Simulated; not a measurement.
# Te4CdAl2, r2SCAN: a self-consistent calculation at fixed positions

Program: an electronic-structure code (development build), plane waves with its own PAW datasets. The cell is strained, with displaced atoms. It was generated, and needn't be a real material.

## Input

Lengths are in Å, energies in eV and positions fractional. Keys for the starting density, mixing and convergence are left out.

```yaml
crystal:
  lattice:
    - [-0.02846, 6.084064, 0.084473]
    - [6.205179, -0.02846, 0.007129]
    - [3.08112, 2.942008, -6.115301]
  atoms:
    - { symbol: Te, position: [0.354616, 0.340522, 0.782406] }
    - { symbol: Te, position: [0.635242, 0.121155, 0.268485] }
    - { symbol: Te, position: [0.842978, 0.885079, 0.75241] }
    - { symbol: Te, position: [0.125511, 0.618354, 0.237698] }
    - { symbol: Cd, position: [0.002266, 0.039123, 0.002652] }
    - { symbol: Al, position: [0.765317, 0.273507, 0.470776] }
    - { symbol: Al, position: [0.485211, 0.482283, 0.026627] }
kpoints:
  mp_grid: { grid: [3, 3, 3], shift: [0.0, 0.5, 0.0] }
magnetization:
  spin_polarized: false
scf:
  occupations: { method: fermi_dirac }
  lower_state_search: "off"
hamiltonian:
  pseudopotentials: { kind: paw }
  xc: r2scan
basis:
  ecutwfc: 500
```

## Result

- Free energy: -37330.3700 eV per cell, -5332.9100 eV per atom (its zero depends on the PAW datasets)
- Energy extrapolated to zero smearing: -37330.3700 eV per cell
- Valence electrons: 90
- k-points at the start of the run: 14
- Spin: not polarised

Electrons near each atom are the smooth valence density's integral over a sphere (radii in Å: Te 1.40, Cd 1.40, Al 1.40). The spheres may overlap, only waves up to 11 Å⁻¹ are summed, and the values aren't ionic charges.

| Atom | Electrons |
|---|---|
| Te 1 | 14.34 |
| Te 2 | 14.33 |
| Te 3 | 14.18 |
| Te 4 | 14.29 |
| Cd 5 | 19.06 |
| Al 6 | 2.14 |
| Al 7 | 1.99 |

Long-wave Fourier components of the smooth valence density, as the integral over the cell of the density times exp(-iG·r), in electrons:

| h k l | d, Å | Re | Im |
|---|---|---|---|
| 0 0 1 | 6.159 | 20.3 | -0.99 |
| 0 1 0 | 5.547 | 17.6 | -8.67 |
| 0 1 1 | 5.536 | 13.9 | 0.06 |
| 1 0 0 | 5.515 | 15.7 | 2.32 |
| 1 0 1 | 5.394 | 15.7 | -7.13 |
| 1 -1 0 | 4.364 | 15.2 | 7.39 |
| 1 1 1 | 4.323 | 15.3 | -7.98 |
| 1 -1 -1 | 3.592 | 19.3 | -39.2 |
| 1 1 0 | 3.575 | 10.8 | 38.7 |
| 1 -1 1 | 3.531 | 18.3 | 45.1 |
| 1 1 2 | 3.503 | 15.2 | -46.2 |
| 1 0 -1 | 3.448 | 14.1 | -2.77 |
| 0 1 -1 | 3.428 | 9.69 | -5.78 |
| 0 1 2 | 3.420 | 17.1 | -2.28 |

This state isn't known to be the ground state.
